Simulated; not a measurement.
# In4P4, a composed functional: a self-consistent calculation at fixed positions

Program: an electronic-structure code (development build), plane waves with its own PAW datasets. The cell is a crystal's, with a point defect. It was generated, and needn't be a real material.

## Input

Lengths are in Å, energies in eV and positions fractional. Keys for the starting density, mixing and convergence are left out.

```yaml
crystal:
  lattice:
    - [-2.790868, 5.805342, 2.727163]
    - [2.757879, -3.036976, 5.689946]
    - [2.651766, 2.852669, -0.039097]
  atoms:
    - { symbol: In, position: [0.245209, 0.386469, 0.968209] }
    - { symbol: P, position: [0.279997, 0.841714, 0.36219] }
    - { symbol: P, position: [0.783911, 0.10831, 0.5642] }
    - { symbol: P, position: [0.777172, 0.656417, 0.124786] }
    - { symbol: P, position: [0.982626, 0.998142, 0.019726] }
    - { symbol: In, position: [0.021527, 0.502406, 0.542266] }
    - { symbol: In, position: [0.518935, 0.732687, 0.719358] }
    - { symbol: In, position: [0.503651, 0.237541, 0.270803] }
kpoints:
  mp_grid: { grid: [3, 3, 5], shift: [0.0, 0.5, 0.0] }
magnetization:
  spin_polarized: false
scf:
  occupations: { method: fermi_dirac }
  lower_state_search: "off"
hamiltonian:
  pseudopotentials: { kind: paw }
  xc:
    exchange: { pbe: { weight: 1.0, kappa: 0.828, mu: 0.1809 } }
    correlation: pbesol
total_charge: -2
basis:
  ecutwfc: 420
```

## Result

- Free energy: -25285.4473 eV per cell, -3160.6809 eV per atom (its zero depends on the PAW datasets)
- Energy extrapolated to zero smearing: -25285.3863 eV per cell
- Valence electrons: 74
- k-points at the start of the run: 23
- Spin: not polarised

Electrons near each atom are the smooth valence density's integral over a sphere (radii in Å: In 1.40, P 1.39). The spheres may overlap, only waves up to 11 Å⁻¹ are summed, and the values aren't ionic charges.

| Atom | Electrons |
|---|---|
| In 1 | 11.84 |
| P 2 | 4.47 |
| P 3 | 4.51 |
| P 4 | 4.55 |
| P 5 | 4.40 |
| In 6 | 11.74 |
| In 7 | 11.67 |
| In 8 | 11.53 |

Long-wave Fourier components of the smooth valence density, as its integral over the cell times exp(-iG·r), in electrons:

| h k l | d, Å | Re | Im |
|---|---|---|---|
| 0 1 0 | 6.873 | -13.2 | -2.98 |
| 1 0 0 | 6.475 | -6.22 | -6.90 |
| 1 -1 0 | 5.242 | -1.31 | 8.97 |
| 1 1 0 | 4.317 | -11.9 | 7.43 |
| 1 0 1 | 3.769 | -2.62 | -3.95 |
| 0 0 1 | 3.674 | -2.39 | 0.89 |
| 1 -1 1 | 3.457 | -1.68 | 4.08 |
| 0 2 0 | 3.436 | -5.98 | 2.77 |
| 1 -2 0 | 3.310 | 12.0 | -4.61 |
| 0 1 1 | 3.253 | -10.9 | -8.89 |
| 2 0 0 | 3.237 | 11.7 | -2.15 |
| 0 1 -1 | 3.227 | 12.5 | 0.00 |
| 2 -1 0 | 3.173 | -1.90 | 0.69 |
| 1 1 1 | 3.171 | 12.6 | 2.26 |

This state isn't known to be the ground state.
